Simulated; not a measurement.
# Ti2H4Mg, r2SCANh: a self-consistent calculation at fixed positions

Program: an electronic-structure code (development build), plane waves with its own PAW datasets. The cell is a known structure type with other elements put in, at an estimated volume. It was generated, and needn't be a real material.

## Input

Lengths are in Å, energies in eV and positions fractional. Keys for the starting density, mixing and convergence are left out.

```yaml
crystal:
  lattice:
    - [0.0, 3.593728, 0.0]
    - [3.593728, 0.0, 0.0]
    - [1.796864, 1.796864, -6.134373]
  atoms:
    - { symbol: Ti, position: [0.358, 0.358, 0.284] }
    - { symbol: Ti, position: [0.642, 0.642, 0.716] }
    - { symbol: H, position: [0.5, 0.0, 0.0] }
    - { symbol: H, position: [0.0, 0.5, 0.0] }
    - { symbol: Mg, position: [0.0, 0.0, 0.0] }
    - { symbol: H, position: [0.137, 0.137, 0.726] }
    - { symbol: H, position: [0.863, 0.863, 0.274] }
kpoints:
  mp_grid: { grid: [3, 3, 2], shift: [0, 0, 0] }
magnetization:
  spin_polarized: false
scf:
  occupations: { method: fermi_dirac }
hamiltonian:
  pseudopotentials: { kind: paw }
  xc: r2scanh
basis:
  ecutwfc: 500
```

## Result

The hybrid ran on the mesh above. Its free energy and density were then corrected to a 5×5×3 mesh, by adding the change that an r2SCAN run showed between the two meshes.

- Free energy: -6994.0488 eV per cell, -999.1498 eV per atom (its zero depends on the PAW datasets)
- Valence electrons: 38
- k-points at the start of the run: 8
- Spin: not polarised

Electrons near each atom are the smooth valence density's integral over a sphere (radii in Å: Ti 1.40, H 0.66, Mg 1.40). The spheres may overlap, only waves up to 11 Å⁻¹ are summed, and the values aren't ionic charges.

| Atom | Electrons |
|---|---|
| Ti 1 | 10.39 |
| Ti 2 | 10.39 |
| H 3 | 0.68 |
| H 4 | 0.68 |
| Mg 5 | 9.71 |
| H 6 | 0.64 |
| H 7 | 0.64 |

Long-wave Fourier components of the smooth valence density, as its integral over the cell times exp(-iG·r), in electrons:

| h k l | d, Å | Re | Im |
|---|---|---|---|
| 0 0 1 | 6.134 | 6.06 | 0.00 |
| 0 1 0 | 3.449 | -1.50 | 0.00 |
| 0 1 1 | 3.449 | -1.49 | 0.00 |
| 1 0 0 | 3.449 | -1.50 | 0.00 |
| 1 0 1 | 3.449 | -1.49 | 0.00 |
| 0 0 2 | 3.067 | -5.94 | 0.00 |
| 0 1 2 | 2.700 | 17.4 | 0.00 |
| 0 1 -1 | 2.700 | 17.4 | 0.00 |
| 1 0 2 | 2.700 | 17.4 | 0.00 |
| 1 0 -1 | 2.700 | 17.4 | 0.00 |
| 1 1 1 | 2.541 | 19.0 | 0.00 |
| 1 -1 0 | 2.541 | 18.9 | 0.00 |
| 1 1 0 | 2.348 | 2.70 | 0.00 |
| 1 1 2 | 2.348 | 2.70 | 0.00 |

This state isn't known to be the ground state.
